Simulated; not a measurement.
# ZrO3H6, r2SCAN: a self-consistent calculation at fixed positions

Program: an electronic-structure code (development build), plane waves with its own PAW datasets. The system is an isolated atom, molecule or cluster in a periodic box.

## Input

Lengths are in Å, energies in eV and positions fractional. Keys for the starting density, mixing and convergence are left out.

```yaml
crystal:
  lattice:
    - [13.754196, 0.0, 0.0]
    - [0.0, 13.754196, 0.0]
    - [0.0, 0.0, 13.754196]
  atoms:
    - { symbol: Zr, position: [0.5, 0.5, 0.5] }
    - { symbol: O, position: [0.657935987, 0.5, 0.564882759] }
    - { symbol: H, position: [0.675636922, 0.5, 0.633149162] }
    - { symbol: H, position: [0.718515472, 0.5, 0.528775268] }
    - { symbol: O, position: [0.421032007, 0.636776577, 0.564882759] }
    - { symbol: H, position: [0.412181539, 0.652106036, 0.633149162] }
    - { symbol: H, position: [0.390742264, 0.68923995, 0.528775268] }
    - { symbol: O, position: [0.421032007, 0.363223423, 0.564882759] }
    - { symbol: H, position: [0.412181539, 0.347893964, 0.633149162] }
    - { symbol: H, position: [0.390742264, 0.31076005, 0.528775268] }
kpoints:
  mp_grid: { grid: [1, 1, 1], shift: [0.0, 0.0, 0.0] }
magnetization:
  spin_polarized: false
scf:
  occupations: { method: fermi_dirac, width: 0.0336 }
  lower_state_search: "off"
hamiltonian:
  pseudopotentials: { kind: paw }
  xc: r2scan
basis:
  ecutwfc: 500
```

## Result

- Free energy: -5990.4314 eV per cell, -599.0431 eV per atom (its zero depends on the PAW datasets)
- Energy extrapolated to zero smearing: -5990.3848 eV per cell
- Valence electrons: 36
- k-points at the start of the run: 1
- Spin: not polarised

Electrons near each atom are the smooth valence density's integral over a sphere (radii in Å: Zr 1.40, O 0.95, H 0.66). The spheres may overlap, only waves up to 11 Å⁻¹ are summed, and the values aren't ionic charges.

| Atom | Electrons |
|---|---|
| Zr 1 | 9.85 |
| O 2 | 6.01 |
| H 3 | 1.03 |
| H 4 | 1.03 |
| O 5 | 6.01 |
| H 6 | 1.03 |
| H 7 | 1.03 |
| O 8 | 6.01 |
| H 9 | 1.03 |
| H 10 | 1.03 |

Long-wave Fourier components of the smooth valence density, as its integral over the cell times exp(-iG·r), in electrons:

| h k l | d, Å | Re | Im |
|---|---|---|---|
| 0 0 1 | 13.754 | -32.4 | 9.36 |
| 0 1 0 | 13.754 | -29.0 | 0.00 |
| 1 0 0 | 13.754 | -29.0 | -1.04 |
| 0 1 1 | 9.726 | 26.3 | -6.91 |
| 0 1 -1 | 9.726 | 26.3 | 6.91 |
| 1 0 1 | 9.726 | 26.7 | -5.99 |
| 1 0 -1 | 9.726 | 25.9 | 7.83 |
| 1 1 0 | 9.726 | 23.2 | -1.87 |
| 1 -1 0 | 9.726 | 23.2 | -1.87 |
| 1 1 1 | 7.941 | -20.5 | 6.50 |
| 1 1 -1 | 7.941 | -21.9 | -3.18 |
| 1 -1 1 | 7.941 | -20.5 | 6.50 |
| 1 -1 -1 | 7.941 | -21.9 | -3.18 |
| 0 0 2 | 6.877 | 23.8 | -15.6 |

This state isn't known to be the ground state.
